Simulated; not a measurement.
# HoS2Rb, a composed functional: a self-consistent calculation at fixed positions

Program: an electronic-structure code (development build), plane waves with its own PAW datasets. The cell is a known structure type with other elements put in, then strained and with its atoms displaced. It was generated, and needn't be a real material.

## Input

Lengths are in Å, energies in eV and positions fractional. Keys for the starting density, mixing and convergence are left out.

```yaml
crystal:
  lattice:
    - [1.978232, 3.339306, -0.067688]
    - [-2.054323, 3.383237, -0.084825]
    - [-1.996933, 0.977833, 7.614769]
  atoms:
    - { symbol: Ho, position: [0.495383, 0.008745, 0.492898] }
    - { symbol: S, position: [0.22645, 0.552058, 0.703394] }
    - { symbol: S, position: [0.770849, 0.465281, 0.300751] }
    - { symbol: Rb, position: [0.989017, 0.998467, 0.99216] }
kpoints:
  mp_grid: { grid: [5, 5, 3], shift: [0.5, 0.0, 0.0] }
magnetization:
  spin_polarized: false
scf:
  occupations: { method: fermi_dirac }
  lower_state_search: "off"
hamiltonian:
  pseudopotentials: { kind: paw }
  xc:
    exchange: { pbe: { weight: 1.0, kappa: 0.811, mu: 0.2758 } }
    correlation: lda
basis:
  ecutwfc: 420
```

## Result

- Free energy: -16671.4567 eV per cell, -4167.8642 eV per atom (its zero depends on the PAW datasets)
- Energy extrapolated to zero smearing: -16671.2148 eV per cell
- Valence electrons: 42
- k-points at the start of the run: 38
- Spin: not polarised

Electrons near each atom are the smooth valence density's integral over a sphere (radii in Å: Ho 1.40, S 1.32, Rb 1.40). The spheres may overlap, only waves up to 11 Å⁻¹ are summed, and the values aren't ionic charges.

| Atom | Electrons |
|---|---|
| Ho 1 | 18.91 |
| S 2 | 5.43 |
| S 3 | 5.46 |
| Rb 4 | 7.52 |

Long-wave Fourier components of the smooth valence density, as its integral over the cell times exp(-iG·r), in electrons:

| h k l | d, Å | Re | Im |
|---|---|---|---|
| 0 0 1 | 7.643 | -14.7 | -0.42 |
| 0 0 2 | 3.821 | 14.6 | 2.08 |
| 0 1 1 | 3.436 | -9.59 | 0.43 |
| 1 0 0 | 3.378 | -8.82 | -0.08 |
| 0 1 0 | 3.367 | 13.0 | -0.41 |
| 1 1 0 | 3.344 | -8.86 | 0.71 |
| 1 0 -1 | 3.295 | 12.8 | -0.27 |
| 1 1 1 | 3.185 | 12.6 | 1.19 |
| 1 1 -1 | 2.955 | 22.4 | -0.98 |
| 0 1 2 | 2.943 | 22.5 | 0.48 |
| 1 0 1 | 2.919 | 22.0 | 1.42 |
| 0 1 -1 | 2.818 | -6.39 | 1.03 |
| 1 0 -2 | 2.765 | -6.90 | 0.74 |
| 1 1 2 | 2.654 | -6.95 | -0.32 |

This state isn't known to be the ground state.
